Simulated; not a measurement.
# Si2Os2Ho, r2SCAN: a self-consistent calculation at fixed positions

Program: an electronic-structure code (development build), plane waves with its own PAW datasets. The cell is a known structure type with other elements put in, then strained and with its atoms displaced. It was generated, and needn't be a real material.

## Input

Lengths are in Å, energies in eV and positions fractional. Keys for the starting density, mixing and convergence are left out.

```yaml
crystal:
  lattice:
    - [-0.07971, 4.255697, -0.073984]
    - [4.014107, -0.07971, -0.071925]
    - [2.052524, 2.175762, -5.072765]
  atoms:
    - { symbol: Si, position: [0.372859, 0.375453, 0.249504] }
    - { symbol: Si, position: [0.619004, 0.62028, 0.755953] }
    - { symbol: Os, position: [0.746062, 0.241676, 0.493441] }
    - { symbol: Os, position: [0.256617, 0.731544, 0.506888] }
    - { symbol: Ho, position: [0.007293, 0.004778, 0.995805] }
kpoints:
  mp_grid: { grid: [5, 5, 4], shift: [0.5, 0.5, 0.5] }
magnetization:
  spin_polarized: false
scf:
  occupations: { method: fermi_dirac }
  lower_state_search: standard
hamiltonian:
  pseudopotentials: { kind: paw }
  xc: r2scan
basis:
  ecutwfc: 500
```

## Result

- Free energy: -35404.7114 eV per cell, -7080.9423 eV per atom (its zero depends on the PAW datasets)
- Energy extrapolated to zero smearing: -35404.5017 eV per cell
- Valence electrons: 61
- k-points at the start of the run: 50
- Spin: not polarised

Electrons near each atom are the smooth valence density's integral over a sphere (radii in Å: Si 1.40, Os 1.40, Ho 1.40). The spheres may overlap, only waves up to 11 Å⁻¹ are summed, and the values aren't ionic charges.

| Atom | Electrons |
|---|---|
| Si 1 | 4.03 |
| Si 2 | 4.01 |
| Os 3 | 15.10 |
| Os 4 | 15.10 |
| Ho 5 | 18.89 |

Long-wave Fourier components of the smooth valence density, as its integral over the cell times exp(-iG·r), in electrons:

| h k l | d, Å | Re | Im |
|---|---|---|---|
| 0 0 1 | 4.995 | -8.41 | 0.49 |
| 1 0 1 | 3.963 | 14.8 | -0.35 |
| 1 0 0 | 3.862 | 12.2 | -0.79 |
| 0 1 1 | 3.769 | 12.7 | -0.07 |
| 0 1 0 | 3.676 | 12.1 | -0.56 |
| 1 -1 0 | 2.976 | -2.40 | 1.52 |
| 1 1 1 | 2.861 | -2.33 | -1.92 |
| 1 0 2 | 2.668 | 11.6 | 0.10 |
| 0 1 2 | 2.608 | 13.9 | 0.32 |
| 1 0 -1 | 2.577 | 12.8 | -0.83 |
| 1 -1 -1 | 2.559 | 27.0 | -1.90 |
| 1 -1 1 | 2.555 | 26.9 | -1.29 |
| 1 1 2 | 2.538 | 26.7 | 0.82 |
| 0 1 -1 | 2.518 | 13.6 | -0.56 |

This state isn't known to be the ground state.
